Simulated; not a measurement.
# Hf2Ge4, PBE: a self-consistent calculation at fixed positions

Program: an electronic-structure code (development build), plane waves with its own PAW datasets. The cell matches entry 2310673 of the Crystallography Open Database, at 0.984 times its volume per atom.

## Input

Lengths are in Å, energies in eV and positions fractional. Keys for the starting density, mixing and convergence are left out.

```yaml
crystal:
  lattice:
    - [3.794303, 0.0, 0.0]
    - [1.897151, -7.460518, 0.0]
    - [0.0, 0.0, -3.7589]
  atoms:
    - { symbol: Hf, position: [0.106, 0.788, 0.75] }
    - { symbol: Hf, position: [0.894, 0.212, 0.25] }
    - { symbol: Ge, position: [0.75, 0.5, 0.75] }
    - { symbol: Ge, position: [0.25, 0.5, 0.25] }
    - { symbol: Ge, position: [0.441, 0.118, 0.75] }
    - { symbol: Ge, position: [0.559, 0.882, 0.25] }
kpoints:
  mp_grid: { grid: [5, 3, 5], shift: [0.5, 0.0, 0.5] }
magnetization:
  spin_polarized: false
scf:
  occupations: { method: fermi_dirac }
  lower_state_search: "off"
hamiltonian:
  pseudopotentials: { kind: paw }
  xc: pbe
basis:
  ecutwfc: 420
```

## Result

- Free energy: -48625.4574 eV per cell, -8104.2429 eV per atom (its zero depends on the PAW datasets)
- Energy extrapolated to zero smearing: -48625.4274 eV per cell
- Valence electrons: 108
- k-points at the start of the run: 24
- Spin: not polarised

Electrons near each atom are the smooth valence density's integral over a sphere (radii in Å: Hf 1.40, Ge 1.40). The spheres may overlap, only waves up to 11 Å⁻¹ are summed, and the values aren't ionic charges.

| Atom | Electrons |
|---|---|
| Hf 1 | 24.05 |
| Hf 2 | 24.05 |
| Ge 3 | 13.10 |
| Ge 4 | 13.10 |
| Ge 5 | 13.21 |
| Ge 6 | 13.21 |

Long-wave Fourier components of the smooth valence density, as its integral over the cell times exp(-iG·r), in electrons:

| h k l | d, Å | Re | Im |
|---|---|---|---|
| 0 1 0 | 7.460 | 4.52 | 0.00 |
| 0 2 0 | 3.730 | -11.6 | 0.00 |
| 1 0 0 | 3.677 | 10.7 | 0.00 |
| 1 1 0 | 3.677 | 10.7 | 0.00 |
| 0 1 1 | 3.357 | -22.2 | 0.00 |
| 0 1 -1 | 3.357 | 22.2 | 0.00 |
| 1 2 0 | 3.017 | -23.1 | 0.00 |
| 1 -1 0 | 3.017 | -23.1 | 0.00 |
| 0 2 1 | 2.648 | 3.39 | 0.00 |
| 0 2 -1 | 2.648 | -3.39 | 0.00 |
| 1 0 1 | 2.629 | 8.08 | 0.00 |
| 1 0 -1 | 2.629 | -8.08 | 0.00 |
| 1 1 1 | 2.629 | -8.08 | 0.00 |
| 1 1 -1 | 2.629 | 8.08 | 0.00 |

This state isn't known to be the ground state.
